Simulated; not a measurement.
# Os4Th2, PBE: a self-consistent calculation at fixed positions

Program: an electronic-structure code (development build), plane waves with its own PAW datasets. The cell matches entry 1523003 of the Crystallography Open Database, at 1.008 times its volume per atom.

## Input

Lengths are in Å, energies in eV and positions fractional. Keys for the starting density, mixing and convergence are left out.

```yaml
crystal:
  lattice:
    - [0.0, 3.86843, 3.86843]
    - [3.86843, 0.0, 3.86843]
    - [3.86843, 3.86843, 0.0]
  atoms:
    - { symbol: Os, position: [0.625, 0.625, 0.625] }
    - { symbol: Os, position: [0.125, 0.625, 0.625] }
    - { symbol: Os, position: [0.625, 0.625, 0.125] }
    - { symbol: Os, position: [0.625, 0.125, 0.625] }
    - { symbol: Th, position: [0.0, 0.0, 0.0] }
    - { symbol: Th, position: [0.25, 0.25, 0.25] }
kpoints:
  mp_grid: { grid: [4, 4, 4], shift: [0.0, 0.0, 0.0] }
magnetization:
  spin_polarized: false
scf:
  occupations: { method: cold, width: 0.0712 }
  lower_state_search: "off"
hamiltonian:
  pseudopotentials: { kind: paw }
  xc: pbe
basis:
  ecutwfc: 420
```

## Result

- Free energy: -72006.9336 eV per cell, -12001.1556 eV per atom (its zero depends on the PAW datasets)
- Energy extrapolated to zero smearing: -72006.9316 eV per cell
- Valence electrons: 88
- k-points at the start of the run: 8
- Spin: not polarised

Electrons near each atom are the smooth valence density's integral over a sphere (radii in Å: Os 1.40, Th 1.40). The spheres may overlap, only waves up to 11 Å⁻¹ are summed, and the values aren't ionic charges.

| Atom | Electrons |
|---|---|
| Os 1 | 14.94 |
| Os 2 | 14.94 |
| Os 3 | 14.94 |
| Os 4 | 14.94 |
| Th 5 | 8.70 |
| Th 6 | 8.70 |

Long-wave Fourier components of the smooth valence density, as its integral over the cell times exp(-iG·r), in electrons:

| h k l | d, Å | Re | Im |
|---|---|---|---|
| 0 0 1 | 4.467 | -10.3 | 10.3 |
| 0 1 0 | 4.467 | -10.3 | 10.3 |
| 1 0 0 | 4.467 | -10.3 | 10.3 |
| 1 1 1 | 4.467 | -10.3 | -10.3 |
| 0 1 -1 | 2.735 | 6.04 | 0.00 |
| 1 0 -1 | 2.735 | 6.04 | 0.00 |
| 1 1 2 | 2.735 | 6.04 | 0.00 |
| 1 2 1 | 2.735 | 6.04 | 0.00 |
| 1 -1 0 | 2.735 | 6.04 | 0.00 |
| 2 1 1 | 2.735 | 6.04 | 0.00 |
| 0 1 2 | 2.333 | 11.3 | 11.3 |
| 0 2 1 | 2.333 | 11.3 | 11.3 |
| 1 0 2 | 2.333 | 11.3 | 11.3 |
| 1 1 -1 | 2.333 | 11.3 | -11.3 |

This state isn't known to be the ground state.
